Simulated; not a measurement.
# SrTiO3, PBE +U: a self-consistent calculation at fixed positions

Program: an electronic-structure code (development build), plane waves with its own PAW datasets. The cell is strained, with displaced atoms. It was generated, and needn't be a real material.

## Input

Lengths are in Å, energies in eV and positions fractional. Keys for the starting density, mixing and convergence are left out.

```yaml
crystal:
  lattice:
    - [3.957801, -0.063281, 0.093522]
    - [-0.063281, 3.96242, -0.061924]
    - [0.093522, -0.061924, 3.969328]
  atoms:
    - { symbol: Sr, position: [0.006966, 0.988506, 0.987949] }
    - { symbol: Ti, position: [0.484224, 0.457594, 0.456988] }
    - { symbol: O, position: [0.99008, 0.544707, 0.514091] }
    - { symbol: O, position: [0.424377, 0.980208, 0.532675] }
    - { symbol: O, position: [0.486408, 0.511924, 0.014595] }
kpoints:
  mp_grid: { grid: [5, 5, 5], shift: [0.0, 0.0, 0.5] }
magnetization:
  spin_polarized: true
scf:
  occupations: { method: fermi_dirac, width: 0.0529 }
hamiltonian:
  pseudopotentials: { kind: paw }
  xc: pbe
  hubbard:
    projectors: all-electron-ortho-atomic
    sites: [{ species: Ti, l: d, u_eff: 3.85 }]
basis:
  ecutwfc: 420
```

## Result

- Free energy: -7750.4168 eV per cell, -1550.0834 eV per atom (its zero depends on the PAW datasets)
- Energy extrapolated to zero smearing: -7750.4168 eV per cell
- Valence electrons: 40
- k-points at the start of the run: 63
- Spin: collinear, with every site's spin moment under 0.01 μB

Electrons near each atom are the smooth valence density's integral over a sphere (radii in Å: Sr 1.40, Ti 1.40, O 0.95). The spheres may overlap, only waves up to 11 Å⁻¹ are summed, and the values aren't ionic charges.

| Atom | Electrons |
|---|---|
| Sr 1 | 8.09 |
| Ti 2 | 11.86 |
| O 3 | 5.71 |
| O 4 | 5.73 |
| O 5 | 5.76 |

Eigenvalues of the Hubbard occupation matrices (spin up; spin down):

- Ti 2 3d: 0.16 0.19 0.20 0.28 0.29; 0.16 0.19 0.20 0.28 0.29

Long-wave Fourier components of the smooth valence density, as its integral over the cell times exp(-iG·r), in electrons:

| h k l | d, Å | Re | Im |
|---|---|---|---|
| 0 0 1 | 3.965 | -7.23 | -0.78 |
| 0 1 0 | 3.959 | -7.12 | 0.67 |
| 1 0 0 | 3.953 | -6.94 | -3.62 |
| 1 0 1 | 2.867 | 6.20 | 3.96 |
| 0 1 -1 | 2.845 | 6.90 | -2.39 |
| 1 -1 0 | 2.842 | 7.12 | -3.96 |
| 0 1 1 | 2.760 | 5.36 | 3.60 |
| 1 1 0 | 2.755 | 6.90 | 1.06 |
| 1 0 -1 | 2.736 | 5.53 | -0.36 |
| 1 -1 1 | 2.372 | 8.67 | 0.99 |
| 1 1 1 | 2.275 | 8.90 | -3.03 |
| 1 -1 -1 | 2.252 | 7.62 | 6.06 |
| 1 1 -1 | 2.251 | 7.04 | 1.82 |
| 0 0 2 | 1.982 | 14.9 | 0.42 |

This state isn't known to be the ground state.
